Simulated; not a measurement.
# Ir4Si4, a composed functional: a self-consistent calculation at fixed positions

Program: an electronic-structure code (development build), plane waves with its own PAW datasets. The cell matches entry 4132332 of the Crystallography Open Database, at 0.975 times its volume per atom.

## Input

Lengths are in Å, energies in eV and positions fractional. Keys for the starting density, mixing and convergence are left out.

```yaml
crystal:
  lattice:
    - [5.510084, 0.0, 0.0]
    - [0.0, 3.193633, 0.0]
    - [0.0, 0.0, 6.22466]
  atoms:
    - { symbol: Ir, position: [0.50059, 0.7513, 0.20348] }
    - { symbol: Ir, position: [0.00059, 0.7487, 0.29652] }
    - { symbol: Ir, position: [0.49941, 0.2487, 0.79652] }
    - { symbol: Ir, position: [0.99941, 0.2513, 0.70348] }
    - { symbol: Si, position: [0.3172, 0.245, 0.4377] }
    - { symbol: Si, position: [0.8172, 0.255, 0.0623] }
    - { symbol: Si, position: [0.6828, 0.755, 0.5623] }
    - { symbol: Si, position: [0.1828, 0.745, 0.9377] }
kpoints:
  mp_grid: { grid: [2, 4, 2], shift: [0, 0, 0] }
magnetization:
  spin_polarized: false
scf:
  occupations: { method: fermi_dirac }
hamiltonian:
  pseudopotentials: { kind: paw }
  xc: { preset: r2scan0, exx: 0.092 }
basis:
  ecutwfc: 500
```

## Result

The hybrid ran on the mesh above. Its free energy and density were then corrected to a 3×6×3 mesh, by adding the change that an r2SCAN run showed between the two meshes.

- Free energy: -50351.3942 eV per cell, -6293.9243 eV per atom (its zero depends on the PAW datasets)
- Valence electrons: 84
- k-points at the start of the run: 12
- Spin: not polarised

Electrons near each atom are the smooth valence density's integral over a sphere (radii in Å: Ir 1.40, Si 1.40). The spheres may overlap, only waves up to 11 Å⁻¹ are summed, and the values aren't ionic charges.

| Atom | Electrons |
|---|---|
| Ir 1 | 16.44 |
| Ir 2 | 16.44 |
| Ir 3 | 16.44 |
| Ir 4 | 16.44 |
| Si 5 | 4.13 |
| Si 6 | 4.13 |
| Si 7 | 4.13 |
| Si 8 | 4.13 |

Long-wave Fourier components of the smooth valence density, as the integral over the cell of the density times exp(-iG·r), in electrons:

| h k l | d, Å | Re | Im |
|---|---|---|---|
| 1 0 1 | 4.126 | -11.5 | 0.00 |
| 1 0 -1 | 4.126 | -11.5 | 0.00 |
| 0 0 2 | 3.112 | -31.3 | 0.00 |
| 0 1 1 | 2.841 | 34.8 | 0.00 |
| 0 1 -1 | 2.841 | -34.8 | 0.00 |
| 1 1 0 | 2.763 | -0.35 | 0.00 |
| 1 -1 0 | 2.763 | -0.35 | 0.00 |
| 2 0 0 | 2.755 | 34.5 | 0.00 |
| 1 0 2 | 2.710 | 1.86 | 0.00 |
| 1 0 -2 | 2.710 | -1.86 | 0.00 |
| 1 1 1 | 2.525 | 1.78 | 0.00 |
| 1 1 -1 | 2.525 | 1.84 | 0.00 |
| 1 -1 1 | 2.525 | -1.84 | 0.00 |
| 1 -1 -1 | 2.525 | -1.78 | 0.00 |

This state isn't known to be the ground state.
